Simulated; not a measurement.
# Na2O8Cu2Ca2, LDA +U: a self-consistent calculation at fixed positions

Program: an electronic-structure code (development build), plane waves with its own PAW datasets. The cell is a known structure type with other elements put in, at an estimated volume. It was generated, and needn't be a real material.

## Input

Lengths are in Å, energies in eV and positions fractional. Keys for the starting density, mixing and convergence are left out.

```yaml
crystal:
  lattice:
    - [2.92599224, 4.62117045, 0.0]
    - [2.92599224, -4.62117045, 0.0]
    - [0.0, 0.0, -7.11425633]
  atoms:
    - { symbol: Na, position: [0.5, 0.5, 0.0] }
    - { symbol: Na, position: [0.5, 0.5, 0.5] }
    - { symbol: O, position: [0.25, 0.75, 0.44] }
    - { symbol: O, position: [0.75, 0.25, 0.94] }
    - { symbol: O, position: [0.75, 0.25, 0.56] }
    - { symbol: O, position: [0.25, 0.75, 0.06] }
    - { symbol: O, position: [0.71, 0.82, 0.75] }
    - { symbol: O, position: [0.29, 0.18, 0.25] }
    - { symbol: O, position: [0.82, 0.71, 0.25] }
    - { symbol: O, position: [0.18, 0.29, 0.75] }
    - { symbol: Cu, position: [0.848, 0.152, 0.75], spin: 1.0 }
    - { symbol: Cu, position: [0.152, 0.848, 0.25], spin: -1.0 }
    - { symbol: Ca, position: [0.17, 0.83, 0.75] }
    - { symbol: Ca, position: [0.83, 0.17, 0.25] }
kpoints:
  mp_grid: { grid: [4, 4, 3], shift: [0.5, 0.5, 0.0] }
magnetization:
  spin_polarized: true
scf:
  occupations: { method: fermi_dirac }
  lower_state_search: "off"
hamiltonian:
  pseudopotentials: { kind: paw }
  xc: lda
  hubbard:
    projectors: all-electron-ortho-atomic
    sites: [{ species: Cu, l: d, u_eff: 1.14 }]
basis:
  ecutwfc: 420
```

## Result

- Free energy: -24022.5594 eV per cell, -1715.8971 eV per atom (its zero depends on the PAW datasets)
- Energy extrapolated to zero smearing: -24022.4187 eV per cell
- Valence electrons: 124
- k-points at the start of the run: 12
- Spin: collinear
- Total spin moment of the cell: about 0.0 μB

Electrons near each atom are the smooth valence density's integral over a sphere (radii in Å: Na 1.40, O 0.95, Cu 1.40, Ca 1.40). The spheres may overlap, only waves up to 11 Å⁻¹ are summed, and the values aren't ionic charges. The spin moments are the program's own, from other spheres that don't overlap.

| Atom | Electrons | Spin moment, μB |
|---|---|---|
| Na 1 | 8.43 | 0.00 |
| Na 2 | 8.43 | 0.00 |
| O 3 | 5.66 | -0.23 |
| O 4 | 5.66 | 0.23 |
| O 5 | 5.66 | 0.23 |
| O 6 | 5.66 | -0.23 |
| O 7 | 5.64 | 0.19 |
| O 8 | 5.64 | -0.19 |
| O 9 | 5.64 | -0.19 |
| O 10 | 5.64 | 0.19 |
| Cu 11 | 22.21 | 0.56 |
| Cu 12 | 22.21 | -0.56 |
| Ca 13 | 8.42 | -0.01 |
| Ca 14 | 8.41 | 0.01 |

Long-wave Fourier components of the smooth valence density, as its integral over the cell times exp(-iG·r), in electrons:

| h k l | d, Å | Re | Im |
|---|---|---|---|
| 1 0 0 | 4.944 | 12.9 | 0.00 |
| 0 1 0 | 4.944 | 12.9 | 0.00 |
| 1 -1 0 | 4.621 | -8.42 | 0.00 |
| 1 0 1 | 4.060 | -22.2 | 0.00 |
| 1 0 -1 | 4.060 | 22.2 | 0.00 |
| 0 1 1 | 4.060 | 22.2 | 0.00 |
| 0 1 -1 | 4.060 | -22.2 | 0.00 |
| 1 -1 1 | 3.875 | -31.3 | 0.00 |
| 1 -1 -1 | 3.875 | 31.3 | 0.00 |
| 0 0 2 | 3.557 | -34.1 | 0.00 |
| 1 1 0 | 2.926 | 52.6 | 0.00 |
| 0 1 2 | 2.888 | -36.1 | 0.00 |
| 0 1 -2 | 2.888 | -36.1 | 0.00 |
| 1 0 2 | 2.888 | -36.1 | 0.00 |

This state isn't known to be the ground state.
